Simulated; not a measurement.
# Cs2Pt2Br6, r2SCAN: a self-consistent calculation at fixed positions

Program: an electronic-structure code (development build), plane waves with its own PAW datasets. The cell is a known structure type with other elements put in, at an estimated volume. It was generated, and needn't be a real material.

## Input

Lengths are in Å, energies in eV and positions fractional. Keys for the starting density, mixing and convergence are left out.

```yaml
crystal:
  lattice:
    - [7.55016, 0.0, 0.0]
    - [-3.77508, 6.538633, 0.0]
    - [0.0, 0.0, 6.325132]
  atoms:
    - { symbol: Cs, position: [0.3333, 0.6667, 0.75] }
    - { symbol: Cs, position: [0.6666, 0.3333, 0.25] }
    - { symbol: Pt, position: [0.0, 0.0, 0.0] }
    - { symbol: Pt, position: [0.0, 0.0, 0.5] }
    - { symbol: Br, position: [0.15948, 0.31895, 0.25] }
    - { symbol: Br, position: [0.84053, 0.15948, 0.75] }
    - { symbol: Br, position: [0.68105, 0.84053, 0.25] }
    - { symbol: Br, position: [0.84052, 0.68105, 0.75] }
    - { symbol: Br, position: [0.15947, 0.84052, 0.25] }
    - { symbol: Br, position: [0.31895, 0.15947, 0.75] }
kpoints:
  mp_grid: { grid: [3, 3, 3], shift: [0.0, 0.0, 0.0] }
magnetization:
  spin_polarized: false
scf:
  occupations: { method: cold, width: 0.1072 }
  lower_state_search: "off"
hamiltonian:
  pseudopotentials: { kind: paw }
  xc: r2scan
basis:
  ecutwfc: 500
```

## Result

- Free energy: -53210.7466 eV per cell, -5321.0747 eV per atom (its zero depends on the PAW datasets)
- Energy extrapolated to zero smearing: -53210.7420 eV per cell
- Valence electrons: 96
- k-points at the start of the run: 8
- Spin: not polarised

Electrons near each atom are the smooth valence density's integral over a sphere (radii in Å: Cs 1.40, Pt 1.40, Br 1.40). The spheres may overlap, only waves up to 11 Å⁻¹ are summed, and the values aren't ionic charges.

| Atom | Electrons |
|---|---|
| Cs 1 | 6.68 |
| Cs 2 | 6.68 |
| Pt 3 | 16.88 |
| Pt 4 | 16.88 |
| Br 5 | 6.14 |
| Br 6 | 6.14 |
| Br 7 | 6.14 |
| Br 8 | 6.14 |
| Br 9 | 6.14 |
| Br 10 | 6.14 |

Long-wave Fourier components of the smooth valence density, as its integral over the cell times exp(-iG·r), in electrons:

| h k l | d, Å | Re | Im |
|---|---|---|---|
| 0 1 0 | 6.539 | 32.8 | 0.00 |
| 1 0 0 | 6.539 | 32.8 | 0.00 |
| 1 -1 0 | 6.539 | 32.8 | 0.00 |
| 0 1 1 | 4.546 | -1.78 | 0.00 |
| 0 1 -1 | 4.546 | 1.78 | 0.00 |
| 1 0 1 | 4.546 | 1.78 | 0.00 |
| 1 0 -1 | 4.546 | -1.78 | 0.00 |
| 1 -1 1 | 4.546 | -1.78 | 0.00 |
| 1 -1 -1 | 4.546 | 1.78 | 0.00 |
| 1 1 0 | 3.775 | 26.3 | 0.00 |
| 1 -2 0 | 3.775 | 26.3 | 0.00 |
| 2 -1 0 | 3.775 | 26.3 | 0.01 |
| 0 2 0 | 3.269 | 9.97 | 0.00 |
| 2 0 0 | 3.269 | 9.97 | 0.00 |

This state isn't known to be the ground state.
